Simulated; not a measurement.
# Cl4, r2SCAN: a self-consistent calculation at fixed positions

Program: an electronic-structure code (development build), plane waves with its own PAW datasets. The cell is a known structure type with other elements put in, then strained and with its atoms displaced. It was generated, and needn't be a real material.

## Input

Lengths are in Å, energies in eV and positions fractional. Keys for the starting density, mixing and convergence are left out.

```yaml
crystal:
  lattice:
    - [3.157421, 2.017534, -0.10381]
    - [3.251515, -2.155843, -0.012682]
    - [0.154215, 0.177324, -8.699026]
  atoms:
    - { symbol: Cl, position: [0.119122, 0.88182, 0.889333] }
    - { symbol: Cl, position: [0.369522, 0.645217, 0.398133] }
    - { symbol: Cl, position: [0.833156, 0.139532, 0.106402] }
    - { symbol: Cl, position: [0.700875, 0.342641, 0.603672] }
kpoints:
  mp_grid: { grid: [5, 5, 2], shift: [0.0, 0.5, 0.5] }
magnetization:
  spin_polarized: false
scf:
  occupations: { method: fermi_dirac }
  lower_state_search: "off"
hamiltonian:
  pseudopotentials: { kind: paw }
  xc: r2scan
basis:
  ecutwfc: 500
```

## Result

- Free energy: -4333.8567 eV per cell, -1083.4642 eV per atom (its zero depends on the PAW datasets)
- Energy extrapolated to zero smearing: -4333.8564 eV per cell
- Valence electrons: 28
- k-points at the start of the run: 25
- Spin: not polarised

Electrons near each atom are the smooth valence density's integral over a sphere (radii in Å: Cl 1.28). The spheres may overlap, only waves up to 11 Å⁻¹ are summed, and the values aren't ionic charges.

| Atom | Electrons |
|---|---|
| Cl 1 | 6.03 |
| Cl 2 | 5.97 |
| Cl 3 | 6.03 |
| Cl 4 | 5.97 |

Long-wave Fourier components of the smooth valence density, as its integral over the cell times exp(-iG·r), in electrons:

| h k l | d, Å | Re | Im |
|---|---|---|---|
| 0 0 1 | 8.688 | -0.29 | 0.19 |
| 0 0 2 | 4.344 | 4.82 | 0.02 |
| 0 1 0 | 3.567 | 0.86 | -0.57 |
| 1 0 0 | 3.422 | 0.94 | 1.63 |
| 0 1 -1 | 3.319 | 7.31 | -0.61 |
| 0 1 1 | 3.281 | 7.76 | 0.20 |
| 1 0 1 | 3.246 | 6.26 | 1.36 |
| 1 1 0 | 3.200 | 14.1 | -0.71 |
| 1 0 -1 | 3.126 | 6.29 | -1.38 |
| 1 1 1 | 3.040 | 0.64 | 1.47 |
| 1 1 -1 | 2.967 | -0.73 | 1.29 |
| 0 0 3 | 2.896 | -0.71 | -0.17 |
| 0 1 -2 | 2.779 | 8.89 | -0.28 |
| 1 0 2 | 2.764 | 9.33 | -0.09 |

This state isn't known to be the ground state.
